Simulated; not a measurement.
# Ge4Rh4N4, PBE with spin-orbit coupling: a self-consistent calculation at fixed positions

Program: an electronic-structure code (development build), plane waves with its own PAW datasets. The cell is a known structure type with other elements put in, at an estimated volume. It was generated, and needn't be a real material.

## Input

Lengths are in Å, energies in eV and positions fractional. Keys for the starting density, mixing and convergence are left out.

```yaml
crystal:
  lattice:
    - [5.953749, 0.0, 0.0]
    - [0.0, 3.726397, 0.0]
    - [0.0, 0.0, 6.622839]
  atoms:
    - { symbol: Ge, position: [0.788, 0.25, 0.607] }
    - { symbol: Ge, position: [0.712, 0.75, 0.107] }
    - { symbol: Ge, position: [0.288, 0.25, 0.893] }
    - { symbol: Ge, position: [0.212, 0.75, 0.393] }
    - { symbol: Rh, position: [0.155, 0.25, 0.561] }
    - { symbol: Rh, position: [0.345, 0.75, 0.061] }
    - { symbol: Rh, position: [0.655, 0.25, 0.939] }
    - { symbol: Rh, position: [0.845, 0.75, 0.439] }
    - { symbol: "N", position: [0.506, 0.25, 0.301] }
    - { symbol: "N", position: [0.994, 0.75, 0.801] }
    - { symbol: "N", position: [0.006, 0.25, 0.199] }
    - { symbol: "N", position: [0.494, 0.75, 0.699] }
kpoints:
  mp_grid: { grid: [3, 5, 3], shift: [0.0, 0.5, 0.0] }
magnetization:
  noncollinear: true
  spin_orbit: true
scf:
  occupations: { method: fermi_dirac }
hamiltonian:
  pseudopotentials: { kind: paw_fr }
  xc: pbe
basis:
  ecutwfc: 420
```

## Result

- Free energy: -44317.3577 eV per cell, -3693.1131 eV per atom (its zero depends on the PAW datasets)
- Energy extrapolated to zero smearing: -44317.2100 eV per cell
- Valence electrons: 144
- k-points at the start of the run: 12
- Spin: spinor wavefunctions, with every site's spin moment under 0.01 μB

Electrons near each atom are the smooth valence density's integral over a sphere (radii in Å: Ge 1.40, Rh 1.40, N 1.02). The spheres may overlap, only waves up to 11 Å⁻¹ are summed, and the values aren't ionic charges.

| Atom | Electrons |
|---|---|
| Ge 1 | 13.88 |
| Ge 2 | 13.88 |
| Ge 3 | 13.88 |
| Ge 4 | 13.88 |
| Rh 5 | 16.94 |
| Rh 6 | 16.94 |
| Rh 7 | 16.94 |
| Rh 8 | 16.94 |
| N 9 | 4.38 |
| N 10 | 4.38 |
| N 11 | 4.38 |
| N 12 | 4.38 |

Long-wave Fourier components of the smooth valence density, as its integral over the cell times exp(-iG·r), in electrons:

| h k l | d, Å | Re | Im |
|---|---|---|---|
| 1 0 1 | 4.428 | -31.6 | 0.00 |
| 1 0 -1 | 4.428 | -31.6 | 0.00 |
| 0 0 2 | 3.311 | 31.1 | 0.00 |
| 0 1 1 | 3.248 | 28.7 | 0.00 |
| 0 1 -1 | 3.248 | -28.7 | 0.00 |
| 2 0 0 | 2.977 | -36.5 | 0.00 |
| 1 0 2 | 2.894 | 11.6 | 0.00 |
| 1 0 -2 | 2.894 | -11.6 | 0.00 |
| 1 1 1 | 2.851 | 2.91 | 0.00 |
| 1 1 -1 | 2.851 | 2.91 | 0.00 |
| 1 -1 1 | 2.851 | -2.91 | 0.00 |
| 1 -1 -1 | 2.851 | -2.91 | 0.00 |
| 2 0 1 | 2.715 | 2.32 | 0.00 |
| 2 0 -1 | 2.715 | -2.32 | 0.00 |

This state isn't known to be the ground state.
